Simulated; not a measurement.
# FeO3Sr, r2SCAN: a self-consistent calculation at fixed positions

Program: an electronic-structure code (development build), plane waves with its own PAW datasets. The cell is a known structure type with other elements put in, at an estimated volume. It was generated, and needn't be a real material.

## Input

Lengths are in Å, energies in eV and positions fractional. Keys for the starting density, mixing and convergence are left out.

```yaml
crystal:
  lattice:
    - [3.907604, 0.0, 0.0]
    - [0.0, 3.907604, 0.0]
    - [0.0, 0.0, 3.907604]
  atoms:
    - { symbol: Fe, position: [0.5, 0.5, 0.5] }
    - { symbol: O, position: [0.5, 0.5, 0.0] }
    - { symbol: O, position: [0.0, 0.5, 0.5] }
    - { symbol: O, position: [0.5, 0.0, 0.5] }
    - { symbol: Sr, position: [0.0, 0.0, 0.0] }
kpoints:
  mp_grid: { grid: [5, 5, 5], shift: [0.5, 0.5, 0.5] }
magnetization:
  spin_polarized: false
scf:
  occupations: { method: fermi_dirac }
  lower_state_search: "off"
hamiltonian:
  pseudopotentials: { kind: paw }
  xc: r2scan
basis:
  ecutwfc: 500
```

## Result

- Free energy: -9748.4543 eV per cell, -1949.6909 eV per atom (its zero depends on the PAW datasets)
- Energy extrapolated to zero smearing: -9748.3407 eV per cell
- Valence electrons: 44
- k-points at the start of the run: 10
- Spin: not polarised

Electrons near each atom are the smooth valence density's integral over a sphere (radii in Å: Fe 1.40, O 0.95, Sr 1.40). The spheres may overlap, only waves up to 11 Å⁻¹ are summed, and the values aren't ionic charges.

| Atom | Electrons |
|---|---|
| Fe 1 | 16.41 |
| O 2 | 5.65 |
| O 3 | 5.65 |
| O 4 | 5.65 |
| Sr 5 | 8.01 |

Long-wave Fourier components of the smooth valence density, as its integral over the cell times exp(-iG·r), in electrons:

| h k l | d, Å | Re | Im |
|---|---|---|---|
| 0 0 1 | 3.908 | -11.7 | 0.00 |
| 0 1 0 | 3.908 | -11.7 | 0.00 |
| 1 0 0 | 3.908 | -11.7 | 0.00 |
| 0 1 1 | 2.763 | 10.6 | 0.00 |
| 0 1 -1 | 2.763 | 10.6 | 0.00 |
| 1 0 1 | 2.763 | 10.6 | 0.00 |
| 1 0 -1 | 2.763 | 10.6 | 0.00 |
| 1 1 0 | 2.763 | 10.6 | 0.00 |
| 1 -1 0 | 2.763 | 10.6 | 0.00 |
| 1 1 1 | 2.256 | 4.26 | 0.00 |
| 1 1 -1 | 2.256 | 4.26 | 0.00 |
| 1 -1 1 | 2.256 | 4.26 | 0.00 |
| 1 -1 -1 | 2.256 | 4.26 | 0.00 |
| 0 0 2 | 1.954 | 19.0 | 0.00 |

This state isn't known to be the ground state.
